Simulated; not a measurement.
# F3RbCa, LDA: a self-consistent calculation at fixed positions

Program: an electronic-structure code (development build), plane waves with its own PAW datasets. The cell is a slab in vacuum. It was generated, and needn't be a real material.

## Input

Lengths are in Å, energies in eV and positions fractional. Keys for the starting density, mixing and convergence are left out.

```yaml
crystal:
  lattice:
    - [4.349047, 0.0, 0.0]
    - [-0.073418, 4.505732, 0.0]
    - [0.0, 0.0, 18.75790633]
  atoms:
    - { symbol: F, position: [0.999776, 0.514191, 0.44240875] }
    - { symbol: F, position: [0.523863, 0.965979, 0.43593848] }
    - { symbol: F, position: [0.526224, 0.493285, 0.55198353] }
    - { symbol: Rb, position: [0.023708, 0.004427, 0.56760041] }
    - { symbol: Ca, position: [0.465617, 0.485942, 0.43239959] }
kpoints:
  mp_grid: { grid: [4, 4, 1], shift: [0.5, 0.5, 0.0] }
magnetization:
  spin_polarized: false
scf:
  occupations: { method: fermi_dirac }
hamiltonian:
  pseudopotentials: { kind: paw }
  xc: lda
basis:
  ecutwfc: 420
efield:
  axis: 3
  dipole_correction: true
  amplitude: -0.038
```

## Result

- Free energy: -7331.9730 eV per cell, -1466.3946 eV per atom (its zero depends on the PAW datasets)
- Energy extrapolated to zero smearing: -7331.9730 eV per cell
- Valence electrons: 40
- k-points at the start of the run: 8
- Spin: not polarised

Electrons near each atom are the smooth valence density's integral over a sphere (radii in Å: F 0.96, Rb 1.40, Ca 1.40). The spheres may overlap, only waves up to 11 Å⁻¹ are summed, and the values aren't ionic charges.

| Atom | Electrons |
|---|---|
| F 1 | 6.70 |
| F 2 | 6.67 |
| F 3 | 6.64 |
| Rb 4 | 7.41 |
| Ca 5 | 8.70 |

Long-wave Fourier components of the smooth valence density, as the integral over the cell of the density times exp(-iG·r), in electrons:

| h k l | d, Å | Re | Im |
|---|---|---|---|
| 0 0 1 | 18.758 | -36.6 | -3.41 |
| 0 0 2 | 9.379 | 27.1 | 6.17 |
| 0 0 3 | 6.253 | -14.1 | -7.76 |
| 0 0 4 | 4.689 | 0.49 | 7.88 |
| 0 1 0 | 4.506 | -7.75 | 0.89 |
| 0 1 1 | 4.381 | 8.03 | 2.20 |
| 0 1 -1 | 4.381 | 6.73 | -3.84 |
| 1 0 0 | 4.348 | -7.38 | -0.36 |
| 1 0 1 | 4.236 | 6.62 | 3.58 |
| 1 0 -1 | 4.236 | 7.05 | -3.04 |
| 0 1 2 | 4.061 | -7.47 | -4.52 |
| 0 1 -2 | 4.061 | -5.11 | 5.78 |
| 1 0 2 | 3.945 | -4.89 | -5.58 |
| 1 0 -2 | 3.945 | -5.72 | 5.51 |

This state isn't known to be the ground state.
